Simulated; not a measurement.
# K4F8N2Te2, PBE: a self-consistent calculation at fixed positions

Program: an electronic-structure code (development build), plane waves with its own PAW datasets. The cell is disordered. It was generated, and needn't be a real material.

## Input

Lengths are in Å, energies in eV and positions fractional. Keys for the starting density, mixing and convergence are left out.

```yaml
crystal:
  lattice:
    - [5.744915, 0.070338, -4.721279]
    - [-0.218188, 7.704616, -0.123589]
    - [2.120472, 0.620244, 5.989385]
  atoms:
    - { symbol: K, position: [0.714857, 0.241333, 0.248309] }
    - { symbol: K, position: [0.279014, 0.759929, 0.35777] }
    - { symbol: F, position: [0.653375, 0.847755, 0.353135] }
    - { symbol: F, position: [0.407566, 0.685618, 0.835302] }
    - { symbol: F, position: [0.64889, 0.708173, 0.054239] }
    - { symbol: F, position: [0.578685, 0.581397, 0.274183] }
    - { symbol: F, position: [0.31479, 0.330009, 0.035316] }
    - { symbol: F, position: [0.626125, 0.616284, 0.773012] }
    - { symbol: F, position: [0.227744, 0.508971, 0.751127] }
    - { symbol: F, position: [0.653432, 0.441947, 0.592477] }
    - { symbol: K, position: [0.795557, 0.958506, 0.800696] }
    - { symbol: K, position: [0.306195, 0.242341, 0.498519] }
    - { symbol: "N", position: [0.158974, 0.800063, 0.795669] }
    - { symbol: "N", position: [0.891522, 0.893044, 0.291326] }
    - { symbol: Te, position: [0.993706, 0.441155, 0.976059] }
    - { symbol: Te, position: [0.907174, 0.606859, 0.515488] }
kpoints:
  mp_grid: { grid: [3, 3, 3], shift: [0.5, 0.5, 0.5] }
magnetization:
  spin_polarized: false
scf:
  occupations: { method: fermi_dirac }
  lower_state_search: "off"
hamiltonian:
  pseudopotentials: { kind: paw }
  xc: pbe
basis:
  ecutwfc: 420
```

## Result

- Free energy: -27327.5152 eV per cell, -1707.9697 eV per atom (its zero depends on the PAW datasets)
- Energy extrapolated to zero smearing: -27327.3278 eV per cell
- Valence electrons: 134
- k-points at the start of the run: 14
- Spin: not polarised

Electrons near each atom are the smooth valence density's integral over a sphere (radii in Å: K 1.40, F 0.96, N 1.02, Te 1.40). The spheres may overlap, only waves up to 11 Å⁻¹ are summed, and the values aren't ionic charges.

| Atom | Electrons |
|---|---|
| K 1 | 7.82 |
| K 2 | 7.81 |
| F 3 | 6.58 |
| F 4 | 6.49 |
| F 5 | 6.51 |
| F 6 | 6.58 |
| F 7 | 6.59 |
| F 8 | 6.54 |
| F 9 | 6.61 |
| F 10 | 6.61 |
| K 11 | 7.81 |
| K 12 | 7.79 |
| N 13 | 4.20 |
| N 14 | 4.27 |
| Te 15 | 13.84 |
| Te 16 | 13.69 |

Long-wave Fourier components of the smooth valence density, as its integral over the cell times exp(-iG·r), in electrons:

| h k l | d, Å | Re | Im |
|---|---|---|---|
| 0 1 0 | 7.686 | -38.7 | 23.6 |
| 1 0 0 | 6.996 | -1.17 | 15.3 |
| 0 0 1 | 5.990 | -2.77 | 4.00 |
| 1 0 -1 | 5.579 | -7.78 | -12.4 |
| 1 1 0 | 5.236 | -12.8 | -1.77 |
| 1 -1 0 | 5.114 | 8.69 | 6.86 |
| 0 1 1 | 4.910 | -8.77 | -18.6 |
| 1 -1 -1 | 4.631 | 2.13 | 26.1 |
| 0 1 -1 | 4.559 | 1.08 | 5.34 |
| 1 1 -1 | 4.407 | 1.06 | -4.15 |
| 1 0 1 | 3.938 | 11.6 | 0.32 |
| 0 2 0 | 3.843 | -4.66 | 1.48 |
| 1 1 1 | 3.599 | -4.50 | -2.96 |
| 2 0 -1 | 3.598 | 12.3 | -4.52 |

This state isn't known to be the ground state.
